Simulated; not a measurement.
# H2AlMnSr, a composed functional: a self-consistent calculation at fixed positions

Program: an electronic-structure code (development build), plane waves with its own PAW datasets. The cell is a crystal's, with a point defect. It was generated, and needn't be a real material.

## Input

Lengths are in Å, energies in eV and positions fractional. Keys for the starting density, mixing and convergence are left out.

```yaml
crystal:
  lattice:
    - [2.400244, 3.954248, -0.009643]
    - [-2.255707, 3.870799, 0.01064]
    - [-0.021162, 0.0006, 4.563992]
  atoms:
    - { symbol: H, position: [0.284311, 0.375862, 0.108726] }
    - { symbol: H, position: [0.646068, 0.674037, 0.914137] }
    - { symbol: Al, position: [0.311942, 0.373613, 0.46313] }
    - { symbol: Mn, position: [0.709207, 0.674225, 0.549221] }
    - { symbol: Sr, position: [0.037202, 0.982883, 0.004353] }
kpoints:
  mp_grid: { grid: [5, 5, 4], shift: [0.5, 0.5, 0.5] }
magnetization:
  spin_polarized: false
scf:
  occupations: { method: gaussian, width: 0.0191 }
  lower_state_search: "off"
hamiltonian:
  pseudopotentials: { kind: paw }
  xc: { exchange: { slater: 0.67, b88: 0.33 }, correlation: pbesol }
basis:
  ecutwfc: 420
```

## Result

- Free energy: -7853.0226 eV per cell, -1570.6045 eV per atom (its zero depends on the PAW datasets)
- Energy extrapolated to zero smearing: -7853.0219 eV per cell
- Valence electrons: 30
- k-points at the start of the run: 50
- Spin: not polarised

Electrons near each atom are the smooth valence density's integral over a sphere (radii in Å: H 0.66, Al 1.40, Mn 1.40, Sr 1.40). The spheres may overlap, only waves up to 11 Å⁻¹ are summed, and the values aren't ionic charges.

| Atom | Electrons |
|---|---|
| H 1 | 0.66 |
| H 2 | 0.62 |
| Al 3 | 2.19 |
| Mn 4 | 14.32 |
| Sr 5 | 8.04 |

Long-wave Fourier components of the smooth valence density, as its integral over the cell times exp(-iG·r), in electrons:

| h k l | d, Å | Re | Im |
|---|---|---|---|
| 0 0 1 | 4.564 | -5.36 | 3.27 |
| 1 0 0 | 4.065 | 1.89 | 8.93 |
| 0 1 0 | 3.937 | -1.22 | 10.6 |
| 1 1 0 | 3.911 | -4.10 | -7.70 |
| 1 0 -1 | 3.047 | 10.8 | -9.32 |
| 1 0 1 | 3.024 | 2.68 | -11.3 |
| 0 1 1 | 2.993 | 5.20 | -9.16 |
| 1 1 1 | 2.970 | 14.4 | 3.11 |
| 0 1 -1 | 2.969 | 12.2 | -6.43 |
| 1 1 -1 | 2.969 | 8.51 | 7.88 |
| 1 -1 0 | 2.327 | 12.3 | -2.50 |
| 2 1 0 | 2.311 | 11.1 | -5.44 |
| 0 0 2 | 2.282 | 10.4 | -5.15 |
| 1 2 0 | 2.240 | 11.8 | -3.12 |

This state isn't known to be the ground state.
